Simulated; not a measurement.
# Cu4Fe2S8W, a composed functional: a self-consistent calculation at fixed positions

Program: an electronic-structure code (development build), plane waves with its own PAW datasets. The cell is a stack of two films. It was generated, and needn't be a real material.

## Input

Lengths are in Å, energies in eV and positions fractional. Keys for the starting density, mixing and convergence are left out.

```yaml
crystal:
  lattice:
    - [5.27158, 0.021343, -0.088046]
    - [-0.021343, -5.373591, 0.001545]
    - [-0.175114, -0.003072, 11.18823]
  atoms:
    - { symbol: Cu, position: [0.875711, 0.750036, 0.414794], spin: -1.0 }
    - { symbol: Cu, position: [0.867324, 0.307148, 0.201966], spin: -1.0 }
    - { symbol: Fe, position: [0.334367, 0.287285, 0.431473], spin: 4.0 }
    - { symbol: Fe, position: [0.366794, 0.836888, 0.183749], spin: -4.0 }
    - { symbol: S, position: [0.116303, 0.052117, 0.314702], spin: 0.0 }
    - { symbol: S, position: [0.609798, 0.070412, 0.048883], spin: 0.0 }
    - { symbol: S, position: [0.607436, 0.541346, 0.278227], spin: 0.0 }
    - { symbol: S, position: [0.096962, 0.566844, 0.063979], spin: 0.0 }
    - { symbol: W, position: [0.749282, 0.023651, 0.749541], spin: 1.0 }
    - { symbol: Cu, position: [0.227259, 0.034586, 0.735921], spin: 1.0 }
    - { symbol: Cu, position: [0.684564, 0.498259, 0.741046], spin: 1.0 }
    - { symbol: S, position: [0.985402, 0.279227, 0.643843], spin: 0.0 }
    - { symbol: S, position: [0.937752, 0.775698, 0.855092], spin: 0.0 }
    - { symbol: S, position: [0.475816, 0.803452, 0.641171], spin: 0.0 }
    - { symbol: S, position: [0.472718, 0.257453, 0.853113], spin: 0.0 }
kpoints:
  mp_grid: { grid: [4, 4, 2], shift: [0.5, 0.0, 0.0] }
magnetization:
  spin_polarized: true
scf:
  occupations: { method: cold, width: 0.1743 }
hamiltonian:
  pseudopotentials: { kind: paw }
  xc:
    exchange: { pbe: { weight: 1.0, kappa: 0.484, mu: 0.1892 } }
    correlation: { pbe: { weight: 1.0, beta: 0.0319 } }
basis:
  ecutwfc: 420
```

## Result

- Free energy: -52957.6426 eV per cell, -3530.5095 eV per atom (its zero depends on the PAW datasets)
- Energy extrapolated to zero smearing: -52957.6486 eV per cell
- Valence electrons: 170
- k-points at the start of the run: 16
- Spin: collinear
- Total spin moment of the cell: about 0.0 μB

Electrons near each atom are the smooth valence density's integral over a sphere (radii in Å: Cu 1.40, Fe 1.40, S 1.32, W 1.40). The spheres may overlap, only waves up to 11 Å⁻¹ are summed, and the values aren't ionic charges. The spin moments are the program's own, from other spheres that don't overlap.

| Atom | Electrons | Spin moment, μB |
|---|---|---|
| Cu 1 | 18.23 | 0.02 |
| Cu 2 | 18.77 | 0.04 |
| Fe 3 | 15.16 | 2.83 |
| Fe 4 | 15.42 | -2.95 |
| S 5 | 5.52 | 0.03 |
| S 6 | 5.14 | 0.01 |
| S 7 | 5.48 | 0.02 |
| S 8 | 5.13 | -0.10 |
| W 9 | 13.35 | -0.02 |
| Cu 10 | 19.39 | 0.01 |
| Cu 11 | 19.09 | 0.01 |
| S 12 | 5.67 | 0.01 |
| S 13 | 5.73 | 0.01 |
| S 14 | 5.67 | 0.01 |
| S 15 | 5.61 | 0.04 |

Long-wave Fourier components of the smooth valence density, as its integral over the cell times exp(-iG·r), in electrons:

| h k l | d, Å | Re | Im |
|---|---|---|---|
| 0 0 1 | 11.184 | -13.7 | 5.38 |
| 0 0 2 | 5.592 | -57.0 | -0.68 |
| 0 1 0 | 5.373 | 9.64 | -6.70 |
| 1 0 0 | 5.269 | 2.67 | 12.9 |
| 0 1 1 | 4.844 | 6.74 | 10.4 |
| 0 1 -1 | 4.843 | -1.79 | -13.9 |
| 1 0 -1 | 4.827 | 1.39 | 12.7 |
| 1 0 1 | 4.708 | -11.0 | -7.85 |
| 1 0 -2 | 3.898 | 5.97 | -19.5 |
| 0 1 2 | 3.875 | -14.2 | 6.17 |
| 0 1 -2 | 3.874 | -4.13 | 12.8 |
| 1 -1 0 | 3.777 | 6.10 | -28.2 |
| 1 0 2 | 3.775 | -0.08 | -7.53 |
| 1 1 0 | 3.747 | -4.54 | -27.2 |

This state isn't known to be the ground state.
